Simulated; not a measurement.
# SrFeO2, r2SCAN +U: a self-consistent calculation at fixed positions

Program: an electronic-structure code (development build), plane waves with its own PAW datasets. The cell is strained, with displaced atoms. It was generated, and needn't be a real material.

## Input

Lengths are in Å, energies in eV and positions fractional. Keys for the starting density, mixing and convergence are left out.

```yaml
crystal:
  lattice:
    - [3.946246, 0.009574, 0.004911]
    - [0.009574, 3.949145, 0.010347]
    - [0.004276, 0.009008, 3.425656]
  atoms:
    - { symbol: Sr, position: [0.491366, 0.505505, 0.525151] }
    - { symbol: Fe, position: [0.024133, 0.997909, 0.970219] }
    - { symbol: O, position: [0.522243, 0.919313, 0.966956] }
    - { symbol: O, position: [0.966873, 0.465583, 0.068511] }
kpoints:
  mp_grid: { grid: [5, 5, 5], shift: [0.5, 0.5, 0.0] }
magnetization:
  spin_polarized: true
scf:
  occupations: { method: methfessel_paxton, width: 0.0761 }
hamiltonian:
  pseudopotentials: { kind: paw }
  xc: r2scan
  hubbard:
    projectors: all-electron-ortho-atomic
    sites: [{ species: Fe, l: d, u: 5.7, j: 0.61 }]
basis:
  ecutwfc: 500
```

## Result

- Free energy: -9179.8270 eV per cell, -2294.9568 eV per atom (its zero depends on the PAW datasets)
- Energy extrapolated to zero smearing: -9179.8270 eV per cell
- Valence electrons: 38
- k-points at the start of the run: 63
- Spin: collinear
- Total spin moment of the cell: about 4.0 μB

Electrons near each atom are the smooth valence density's integral over a sphere (radii in Å: Sr 1.40, Fe 1.40, O 0.95). The spheres may overlap, only waves up to 11 Å⁻¹ are summed, and the values aren't ionic charges. The spin moments are the program's own, from other spheres that don't overlap.

| Atom | Electrons | Spin moment, μB |
|---|---|---|
| Sr 1 | 8.24 | 0.00 |
| Fe 2 | 15.73 | 3.31 |
| O 3 | 5.78 | 0.10 |
| O 4 | 5.76 | 0.11 |

Eigenvalues of the Hubbard occupation matrices (spin up; spin down):

- Fe 2 3d: 0.96 0.99 1.00 1.00 1.00; 0.03 0.04 0.08 0.18 0.92

Long-wave Fourier components of the smooth valence density, as the integral over the cell of the density times exp(-iG·r), in electrons:

| h k l | d, Å | Re | Im |
|---|---|---|---|
| 0 1 0 | 3.949 | 6.06 | 1.77 |
| 1 0 0 | 3.946 | 6.40 | -0.46 |
| 0 0 1 | 3.426 | 15.8 | 2.03 |
| 1 1 0 | 2.798 | 7.01 | -4.82 |
| 1 -1 0 | 2.785 | 7.12 | 1.28 |
| 0 1 1 | 2.594 | 13.0 | 4.91 |
| 1 0 1 | 2.590 | 14.0 | -1.24 |
| 1 0 -1 | 2.584 | 12.9 | 1.22 |
| 0 1 -1 | 2.581 | 14.6 | -2.57 |
| 1 1 1 | 2.173 | 0.04 | -1.04 |
| 1 -1 -1 | 2.163 | 0.48 | -2.63 |
| 1 1 -1 | 2.161 | 0.24 | -6.49 |
| 1 -1 1 | 2.159 | 0.11 | 3.26 |
| 0 2 0 | 1.974 | 15.0 | 3.88 |

This state isn't known to be the ground state.
